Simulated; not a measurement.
# GeGa4O8Al, r2SCAN: a self-consistent calculation at fixed positions

Program: an electronic-structure code (development build), plane waves with its own PAW datasets. The cell is a crystal's, with a point defect. It was generated, and needn't be a real material.

## Input

Lengths are in Å, energies in eV and positions fractional. Keys for the starting density, mixing and convergence are left out.

```yaml
crystal:
  lattice:
    - [0.017237, 3.081493, 0.027281]
    - [6.29825, -1.505846, -0.130791]
    - [-0.544528, 1.466906, -7.828511]
  atoms:
    - { symbol: Ge, position: [0.036962, 0.026341, 0.005279] }
    - { symbol: Ga, position: [0.746477, 0.163634, 0.626176] }
    - { symbol: Ga, position: [0.221653, 0.867742, 0.349836] }
    - { symbol: Ga, position: [0.464091, 0.653048, 0.736995] }
    - { symbol: Ga, position: [0.51391, 0.3221, 0.298804] }
    - { symbol: O, position: [0.21111, 0.119888, 0.795379] }
    - { symbol: O, position: [0.85508, 0.900659, 0.201867] }
    - { symbol: O, position: [0.637852, 0.831277, 0.542163] }
    - { symbol: O, position: [0.370582, 0.163358, 0.457013] }
    - { symbol: O, position: [0.45592, 0.8243, 0.903239] }
    - { symbol: O, position: [0.548329, 0.212422, 0.095261] }
    - { symbol: O, position: [0.932738, 0.485074, 0.677067] }
    - { symbol: O, position: [0.165878, 0.520679, 0.3106] }
    - { symbol: Al, position: [0.439148, 0.419405, 0.981971] }
kpoints:
  mp_grid: { grid: [6, 3, 3], shift: [0.5, 0.5, 0.5] }
magnetization:
  spin_polarized: false
scf:
  occupations: { method: fermi_dirac }
  lower_state_search: "off"
hamiltonian:
  pseudopotentials: { kind: paw }
  xc: r2scan
total_charge: 2
basis:
  ecutwfc: 500
```

## Result

- Free energy: -24571.7813 eV per cell, -1755.1272 eV per atom (its zero depends on the PAW datasets)
- Energy extrapolated to zero smearing: -24571.7552 eV per cell
- Valence electrons: 115
- k-points at the start of the run: 27
- Spin: not polarised

Electrons near each atom are the smooth valence density's integral over a sphere (radii in Å: Ge 1.40, Ga 1.40, O 0.95, Al 1.40). The spheres may overlap, only waves up to 11 Å⁻¹ are summed, and the values aren't ionic charges.

| Atom | Electrons |
|---|---|
| Ge 1 | 13.99 |
| Ga 2 | 12.35 |
| Ga 3 | 12.38 |
| Ga 4 | 13.44 |
| Ga 5 | 14.01 |
| O 6 | 5.73 |
| O 7 | 5.80 |
| O 8 | 5.65 |
| O 9 | 5.93 |
| O 10 | 5.80 |
| O 11 | 5.94 |
| O 12 | 5.66 |
| O 13 | 5.61 |
| Al 14 | 2.19 |

Long-wave Fourier components of the smooth valence density, as its integral over the cell times exp(-iG·r), in electrons:

| h k l | d, Å | Re | Im |
|---|---|---|---|
| 0 0 1 | 7.850 | -8.17 | -0.93 |
| 0 1 0 | 6.299 | 19.6 | -5.68 |
| 0 1 -1 | 5.042 | 14.1 | 4.56 |
| 0 1 1 | 4.794 | 2.94 | -2.77 |
| 0 0 2 | 3.925 | -12.8 | 2.65 |
| 0 1 -2 | 3.411 | 31.7 | -4.56 |
| 0 1 2 | 3.257 | 11.4 | -4.21 |
| 0 2 0 | 3.150 | -5.11 | -2.11 |
| 0 2 -1 | 2.977 | -18.9 | -1.48 |
| 1 0 0 | 2.963 | -11.8 | -6.01 |
| 1 -1 0 | 2.936 | 1.61 | -3.03 |
| 1 -1 1 | 2.930 | -8.02 | -2.30 |
| 1 0 1 | 2.930 | -0.14 | -5.10 |
| 0 2 1 | 2.872 | 38.2 | -3.25 |

This state isn't known to be the ground state.
